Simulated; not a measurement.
# Ba2LaNbO6, PBE: a self-consistent calculation at fixed positions

Program: an electronic-structure code (development build), plane waves with its own PAW datasets. The cell is strained, with displaced atoms. It was generated, and needn't be a real material.

## Input

Lengths are in Å, energies in eV and positions fractional. Keys for the starting density, mixing and convergence are left out.

```yaml
crystal:
  lattice:
    - [1.774847, 3.055423, 5.010517]
    - [1.825397, -3.070968, 5.002143]
    - [3.462508, -0.035934, -4.957357]
  atoms:
    - { symbol: Ba, position: [0.264169, 0.238704, 0.756677] }
    - { symbol: Ba, position: [0.74446, 0.761898, 0.246545] }
    - { symbol: La, position: [0.992991, 0.998861, 0.001235] }
    - { symbol: Nb, position: [0.508283, 0.507519, 0.511989] }
    - { symbol: O, position: [0.271997, 0.289846, 0.343182] }
    - { symbol: O, position: [0.7163, 0.729137, 0.649419] }
    - { symbol: O, position: [0.277197, 0.751836, 0.748876] }
    - { symbol: O, position: [0.254196, 0.731782, 0.263761] }
    - { symbol: O, position: [0.719377, 0.249276, 0.246443] }
    - { symbol: O, position: [0.760547, 0.271289, 0.742588] }
kpoints:
  mp_grid: { grid: [4, 4, 4], shift: [0.0, 0.5, 0.0] }
magnetization:
  spin_polarized: false
scf:
  occupations: { method: fermi_dirac }
  lower_state_search: "off"
hamiltonian:
  pseudopotentials: { kind: paw }
  xc: pbe
basis:
  ecutwfc: 420
```

## Result

- Free energy: -26120.6997 eV per cell, -2612.0700 eV per atom (its zero depends on the PAW datasets)
- Energy extrapolated to zero smearing: -26120.6997 eV per cell
- Valence electrons: 80
- k-points at the start of the run: 32
- Spin: not polarised

Electrons near each atom are the smooth valence density's integral over a sphere (radii in Å: Ba 1.40, La 1.40, Nb 1.40, O 0.95). The spheres may overlap, only waves up to 11 Å⁻¹ are summed, and the values aren't ionic charges.

| Atom | Electrons |
|---|---|
| Ba 1 | 7.35 |
| Ba 2 | 7.35 |
| La 3 | 8.51 |
| Nb 4 | 11.94 |
| O 5 | 5.68 |
| O 6 | 5.73 |
| O 7 | 5.69 |
| O 8 | 5.71 |
| O 9 | 5.70 |
| O 10 | 5.71 |

Long-wave Fourier components of the smooth valence density, as its integral over the cell times exp(-iG·r), in electrons:

| h k l | d, Å | Re | Im |
|---|---|---|---|
| 0 1 0 | 5.034 | -4.82 | 0.62 |
| 1 1 -1 | 4.989 | -4.60 | 0.63 |
| 1 0 0 | 4.978 | -6.89 | 0.69 |
| 0 0 1 | 4.935 | -8.97 | 0.48 |
| 1 1 0 | 4.342 | 15.3 | -0.50 |
| 1 0 -1 | 4.329 | 14.0 | 0.64 |
| 0 1 -1 | 4.278 | 14.2 | -0.86 |
| 1 2 -1 | 3.073 | 9.29 | 0.94 |
| 0 1 1 | 3.066 | 11.6 | -1.06 |
| 2 1 -1 | 3.066 | 9.21 | -1.08 |
| 1 -1 0 | 3.063 | 8.95 | 1.05 |
| 1 1 -2 | 3.023 | 5.91 | 0.49 |
| 1 0 1 | 3.022 | 11.1 | -0.51 |
| 1 2 0 | 2.630 | 0.99 | 0.84 |

This state isn't known to be the ground state.
